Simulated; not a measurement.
# GaTl, PBE: a self-consistent calculation at fixed positions

Program: an electronic-structure code (development build), plane waves with its own PAW datasets. The cell is a known structure type with other elements put in, then strained and with its atoms displaced. It was generated, and needn't be a real material.

## Input

Lengths are in Å, energies in eV and positions fractional. Keys for the starting density, mixing and convergence are left out.

```yaml
crystal:
  lattice:
    - [3.650867, -0.009387, 0.000269]
    - [-0.009387, 3.630141, -0.007995]
    - [0.000269, -0.007995, 3.614936]
  atoms:
    - { symbol: Ga, position: [0.01794, 0.984704, 0.023482] }
    - { symbol: Tl, position: [0.532002, 0.485735, 0.50092] }
kpoints:
  mp_grid: { grid: [5, 5, 5], shift: [0.5, 0.0, 0.5] }
magnetization:
  spin_polarized: false
scf:
  occupations: { method: fermi_dirac }
  lower_state_search: "off"
hamiltonian:
  pseudopotentials: { kind: paw }
  xc: pbe
basis:
  ecutwfc: 420
```

## Result

- Free energy: -15226.9695 eV per cell, -7613.4847 eV per atom (its zero depends on the PAW datasets)
- Energy extrapolated to zero smearing: -15226.9575 eV per cell
- Valence electrons: 26
- k-points at the start of the run: 63
- Spin: not polarised

Electrons near each atom are the smooth valence density's integral over a sphere (radii in Å: Ga 1.40, Tl 1.40). The spheres may overlap, only waves up to 11 Å⁻¹ are summed, and the values aren't ionic charges.

| Atom | Electrons |
|---|---|
| Ga 1 | 11.68 |
| Tl 2 | 11.37 |

Long-wave Fourier components of the smooth valence density, as its integral over the cell times exp(-iG·r), in electrons:

| h k l | d, Å | Re | Im |
|---|---|---|---|
| 1 0 0 | 3.651 | 1.77 | 0.53 |
| 0 1 0 | 3.630 | 1.67 | 0.21 |
| 0 0 1 | 3.615 | 1.58 | -1.40 |
| 1 -1 0 | 2.581 | 13.6 | -3.36 |
| 1 0 1 | 2.569 | 13.5 | -3.29 |
| 1 0 -1 | 2.569 | 13.8 | -0.82 |
| 1 1 0 | 2.567 | 13.9 | -0.77 |
| 0 1 -1 | 2.567 | 13.7 | 2.53 |
| 0 1 1 | 2.556 | 13.9 | 0.05 |
| 1 -1 1 | 2.104 | 2.76 | -1.29 |
| 1 -1 -1 | 2.097 | 3.19 | 0.72 |
| 1 1 -1 | 2.096 | 3.00 | 1.37 |
| 1 1 1 | 2.090 | 2.98 | -0.69 |
| 2 0 0 | 1.825 | 9.19 | -2.67 |

This state isn't known to be the ground state.
